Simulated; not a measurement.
# Cu4S4, PBE with spin-orbit coupling: a self-consistent calculation at fixed positions

Program: an electronic-structure code (development build), plane waves with its own PAW datasets. The cell is a known structure type with other elements put in, then strained and with its atoms displaced. It was generated, and needn't be a real material.

## Input

Lengths are in Å, energies in eV and positions fractional. Keys for the starting density, mixing and convergence are left out.

```yaml
crystal:
  lattice:
    - [-0.134764, 5.080453, -0.101554]
    - [5.137332, -0.134764, -0.013084]
    - [2.514381, 2.574498, -5.167984]
  atoms:
    - { symbol: Cu, position: [0.50651, 0.498501, 0.003731], spin: 1, spin_axis: [0.39927, 0.40881, -0.82064] }
    - { symbol: Cu, position: [0.248669, 0.751918, 0.495565], spin: 1, spin_axis: [0.39927, 0.40881, -0.82064] }
    - { symbol: S, position: [0.38019, 0.310481, 0.745704] }
    - { symbol: S, position: [0.688218, 0.129915, 0.243646] }
    - { symbol: S, position: [0.873632, 0.938263, 0.746324] }
    - { symbol: S, position: [0.069771, 0.62748, 0.252304] }
    - { symbol: Cu, position: [0.995012, 0.001928, 0.002507], spin: 1, spin_axis: [0.39927, 0.40881, -0.82064] }
    - { symbol: Cu, position: [0.750401, 0.249849, 0.50544], spin: 1, spin_axis: [0.39927, 0.40881, -0.82064] }
kpoints:
  mp_grid: { grid: [4, 4, 4], shift: [0.0, 0.5, 0.0] }
magnetization:
  noncollinear: true
  spin_orbit: true
scf:
  occupations: { method: fermi_dirac }
hamiltonian:
  pseudopotentials: { kind: paw_fr }
  xc: pbe
basis:
  ecutwfc: 420
```

## Result

- Free energy: -30109.5887 eV per cell, -3763.6986 eV per atom (its zero depends on the PAW datasets)
- Energy extrapolated to zero smearing: -30109.4999 eV per cell
- Valence electrons: 100
- k-points at the start of the run: 64
- Spin: spinor wavefunctions, with every site's spin moment under 0.01 μB

Electrons near each atom are the smooth valence density's integral over a sphere (radii in Å: Cu 1.40, S 1.32). The spheres may overlap, only waves up to 11 Å⁻¹ are summed, and the values aren't ionic charges.

| Atom | Electrons |
|---|---|
| Cu 1 | 18.42 |
| Cu 2 | 18.44 |
| S 3 | 5.79 |
| S 4 | 5.70 |
| S 5 | 5.65 |
| S 6 | 5.67 |
| Cu 7 | 19.77 |
| Cu 8 | 19.85 |

Long-wave Fourier components of the smooth valence density, as the integral over the cell of the density times exp(-iG·r), in electrons:

| h k l | d, Å | Re | Im |
|---|---|---|---|
| 0 0 1 | 5.107 | -0.10 | -0.57 |
| 1 0 1 | 4.617 | 0.67 | -0.80 |
| 0 1 1 | 4.598 | 3.18 | 2.02 |
| 0 1 0 | 4.573 | 2.48 | -2.68 |
| 1 0 0 | 4.472 | 2.20 | 3.36 |
| 1 -1 0 | 3.707 | -0.19 | -0.47 |
| 1 1 1 | 3.516 | 0.06 | -0.95 |
| 1 -1 1 | 3.035 | 58.1 | 9.38 |
| 1 -1 -1 | 2.966 | 57.4 | -8.56 |
| 1 1 2 | 2.941 | 57.5 | -11.0 |
| 1 0 2 | 2.881 | 0.95 | 0.07 |
| 1 1 0 | 2.853 | 56.9 | 8.54 |
| 0 1 2 | 2.846 | -3.19 | 1.07 |
| 0 1 -1 | 2.829 | -2.31 | -1.84 |

This state isn't known to be the ground state.
